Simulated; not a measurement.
# CdBrO2, r2SCAN: a self-consistent calculation at fixed positions

Program: an electronic-structure code (development build), plane waves with its own PAW datasets. The cell is a known structure type with other elements put in, then strained and with its atoms displaced. It was generated, and needn't be a real material.

## Input

Lengths are in Å, energies in eV and positions fractional. Keys for the starting density, mixing and convergence are left out.

```yaml
crystal:
  lattice:
    - [3.030673, 1.759821, -0.001807]
    - [3.030094, -1.758825, 0.007505]
    - [0.126351, 0.015869, -6.024738]
  atoms:
    - { symbol: Cd, position: [0.083701, 0.935662, 0.008653] }
    - { symbol: Br, position: [0.469013, 0.516833, 0.491776] }
    - { symbol: O, position: [0.320577, 0.359781, 0.20796] }
    - { symbol: O, position: [0.629114, 0.649662, 0.777757] }
kpoints:
  mp_grid: { grid: [6, 6, 3], shift: [0.5, 0.5, 0.5] }
magnetization:
  spin_polarized: false
scf:
  occupations: { method: fermi_dirac }
  lower_state_search: "off"
hamiltonian:
  pseudopotentials: { kind: paw }
  xc: r2scan
basis:
  ecutwfc: 500
```

## Result

- Free energy: -12194.1301 eV per cell, -3048.5325 eV per atom (its zero depends on the PAW datasets)
- Energy extrapolated to zero smearing: -12194.0772 eV per cell
- Valence electrons: 39
- k-points at the start of the run: 54
- Spin: not polarised

Electrons near each atom are the smooth valence density's integral over a sphere (radii in Å: Cd 1.40, Br 1.40, O 0.95). The spheres may overlap, only waves up to 11 Å⁻¹ are summed, and the values aren't ionic charges.

| Atom | Electrons |
|---|---|
| Cd 1 | 18.65 |
| Br 2 | 6.21 |
| O 3 | 5.60 |
| O 4 | 5.56 |

Long-wave Fourier components of the smooth valence density, as its integral over the cell times exp(-iG·r), in electrons:

| h k l | d, Å | Re | Im |
|---|---|---|---|
| 0 0 1 | 6.025 | 14.6 | -1.13 |
| 1 0 0 | 3.043 | 4.04 | -8.14 |
| 0 1 0 | 3.042 | 4.26 | 5.77 |
| 1 1 0 | 3.030 | 13.4 | -1.73 |
| 0 0 2 | 3.012 | 8.15 | -1.89 |
| 1 0 1 | 2.732 | 5.13 | -7.92 |
| 1 1 1 | 2.729 | 17.2 | -1.28 |
| 0 1 1 | 2.722 | 6.49 | 4.08 |
| 0 1 -1 | 2.710 | 18.5 | 4.80 |
| 1 0 -1 | 2.700 | 18.8 | -4.75 |
| 1 1 -1 | 2.685 | 2.30 | -1.59 |
| 1 1 2 | 2.158 | 15.8 | -1.09 |
| 1 0 2 | 2.157 | 8.05 | -6.15 |
| 0 1 2 | 2.147 | 9.93 | 3.04 |

This state isn't known to be the ground state.
